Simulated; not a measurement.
# NNd, r2SCAN: a self-consistent calculation at fixed positions

Program: an electronic-structure code (development build), plane waves with its own PAW datasets. The cell matches entry 1537963 of the Crystallography Open Database, at 1.014 times its volume per atom.

## Input

Lengths are in Å, energies in eV and positions fractional. Keys for the starting density, mixing and convergence are left out.

```yaml
crystal:
  lattice:
    - [0.0, 2.57747, 2.57747]
    - [2.57747, 0.0, 2.57747]
    - [2.57747, 2.57747, 0.0]
  atoms:
    - { symbol: "N", position: [0.0, 0.0, 0.0] }
    - { symbol: Nd, position: [0.5, 0.5, 0.5] }
kpoints:
  mp_grid: { grid: [6, 6, 6], shift: [0.0, 0.0, 0.0] }
magnetization:
  spin_polarized: false
scf:
  occupations: { method: fermi_dirac }
  lower_state_search: standard
hamiltonian:
  pseudopotentials: { kind: paw }
  xc: r2scan
basis:
  ecutwfc: 500
```

## Result

- Free energy: -7730.5411 eV per cell, -3865.2705 eV per atom (its zero depends on the PAW datasets)
- Energy extrapolated to zero smearing: -7730.3977 eV per cell
- Valence electrons: 19
- k-points at the start of the run: 112 (the crystal's symmetry wasn't imposed)
- Spin: not polarised

Electrons near each atom are the smooth valence density's integral over a sphere (radii in Å: N 1.02, Nd 1.40). The spheres may overlap, only waves up to 11 Å⁻¹ are summed, and the values aren't ionic charges.

| Atom | Electrons |
|---|---|
| N 1 | 4.75 |
| Nd 2 | 11.52 |

Long-wave Fourier components of the smooth valence density, as its integral over the cell times exp(-iG·r), in electrons:

| h k l | d, Å | Re | Im |
|---|---|---|---|
| 0 0 1 | 2.976 | -2.97 | 0.00 |
| 0 1 0 | 2.976 | -2.98 | 0.00 |
| 1 0 0 | 2.976 | -2.97 | 0.00 |
| 1 1 1 | 2.976 | -2.97 | 0.00 |
| 0 1 1 | 2.578 | 8.28 | 0.00 |
| 1 0 1 | 2.578 | 8.28 | 0.00 |
| 1 1 0 | 2.578 | 8.28 | 0.00 |
| 0 1 -1 | 1.823 | 4.01 | 0.00 |
| 1 0 -1 | 1.823 | 4.01 | 0.00 |
| 1 1 2 | 1.823 | 4.01 | 0.00 |
| 1 -1 0 | 1.823 | 4.01 | 0.00 |
| 1 2 1 | 1.823 | 4.01 | 0.00 |
| 2 1 1 | 1.823 | 4.01 | 0.00 |
| 0 1 2 | 1.554 | -0.16 | 0.00 |

This state isn't known to be the ground state.
